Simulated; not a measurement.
# Os6Hf2Si8, LDA: a self-consistent calculation at fixed positions

Program: an electronic-structure code (development build), plane waves with its own PAW datasets. The cell is a known structure type with other elements put in, at an estimated volume. It was generated, and needn't be a real material.

## Input

Lengths are in Å, energies in eV and positions fractional. Keys for the starting density, mixing and convergence are left out.

```yaml
crystal:
  lattice:
    - [8.493899, 0.0, 0.0]
    - [-4.24695, 7.355933, 0.0]
    - [0.0, 0.0, 3.923983]
  atoms:
    - { symbol: Os, position: [0.0734, 0.3285, 0.25] }
    - { symbol: Os, position: [0.7449, 0.0734, 0.75] }
    - { symbol: Os, position: [0.6715, 0.7449, 0.25] }
    - { symbol: Os, position: [0.9266, 0.6715, 0.75] }
    - { symbol: Os, position: [0.2551, 0.9266, 0.25] }
    - { symbol: Os, position: [0.3285, 0.2551, 0.75] }
    - { symbol: Hf, position: [0.3333, 0.6667, 0.75] }
    - { symbol: Hf, position: [0.6666, 0.3333, 0.25] }
    - { symbol: Si, position: [0.0, 0.0, 0.0] }
    - { symbol: Si, position: [0.0, 0.0, 0.5] }
    - { symbol: Si, position: [0.395, 0.439, 0.25] }
    - { symbol: Si, position: [0.956, 0.395, 0.75] }
    - { symbol: Si, position: [0.561, 0.956, 0.25] }
    - { symbol: Si, position: [0.605, 0.561, 0.75] }
    - { symbol: Si, position: [0.044, 0.605, 0.25] }
    - { symbol: Si, position: [0.439, 0.044, 0.75] }
kpoints:
  mp_grid: { grid: [3, 3, 5], shift: [0.0, 0.0, 0.5] }
magnetization:
  spin_polarized: false
scf:
  occupations: { method: fermi_dirac }
  lower_state_search: "off"
hamiltonian:
  pseudopotentials: { kind: paw }
  xc: lda
basis:
  ecutwfc: 420
```

## Result

- Free energy: -102536.6389 eV per cell, -6408.5399 eV per atom (its zero depends on the PAW datasets)
- Energy extrapolated to zero smearing: -102536.5220 eV per cell
- Valence electrons: 180
- k-points at the start of the run: 15
- Spin: not polarised

Electrons near each atom are the smooth valence density's integral over a sphere (radii in Å: Os 1.40, Hf 1.40, Si 1.40). The spheres may overlap, only waves up to 11 Å⁻¹ are summed, and the values aren't ionic charges.

| Atom | Electrons |
|---|---|
| Os 1 | 15.05 |
| Os 2 | 15.05 |
| Os 3 | 15.05 |
| Os 4 | 15.05 |
| Os 5 | 15.05 |
| Os 6 | 15.05 |
| Hf 7 | 23.87 |
| Hf 8 | 23.87 |
| Si 9 | 4.33 |
| Si 10 | 4.33 |
| Si 11 | 4.15 |
| Si 12 | 4.15 |
| Si 13 | 4.15 |
| Si 14 | 4.15 |
| Si 15 | 4.15 |
| Si 16 | 4.15 |

Long-wave Fourier components of the smooth valence density, as its integral over the cell times exp(-iG·r), in electrons:

| h k l | d, Å | Re | Im |
|---|---|---|---|
| 0 1 0 | 7.356 | -11.1 | 0.00 |
| 1 -1 0 | 7.356 | -11.1 | -0.01 |
| 1 0 0 | 7.356 | -11.1 | -0.01 |
| 1 -2 0 | 4.247 | 11.0 | 0.01 |
| 1 1 0 | 4.247 | 11.0 | 0.01 |
| 2 -1 0 | 4.247 | 11.0 | 0.03 |
| 0 2 0 | 3.678 | -30.3 | 0.00 |
| 2 -2 0 | 3.678 | -30.3 | -0.01 |
| 2 0 0 | 3.678 | -30.3 | -0.01 |
| 0 1 1 | 3.462 | -19.4 | 0.00 |
| 0 1 -1 | 3.462 | 19.4 | 0.00 |
| 1 -1 1 | 3.462 | -19.4 | -0.01 |
| 1 -1 -1 | 3.462 | 19.4 | 0.01 |
| 1 0 1 | 3.462 | 19.4 | 0.01 |

This state isn't known to be the ground state.
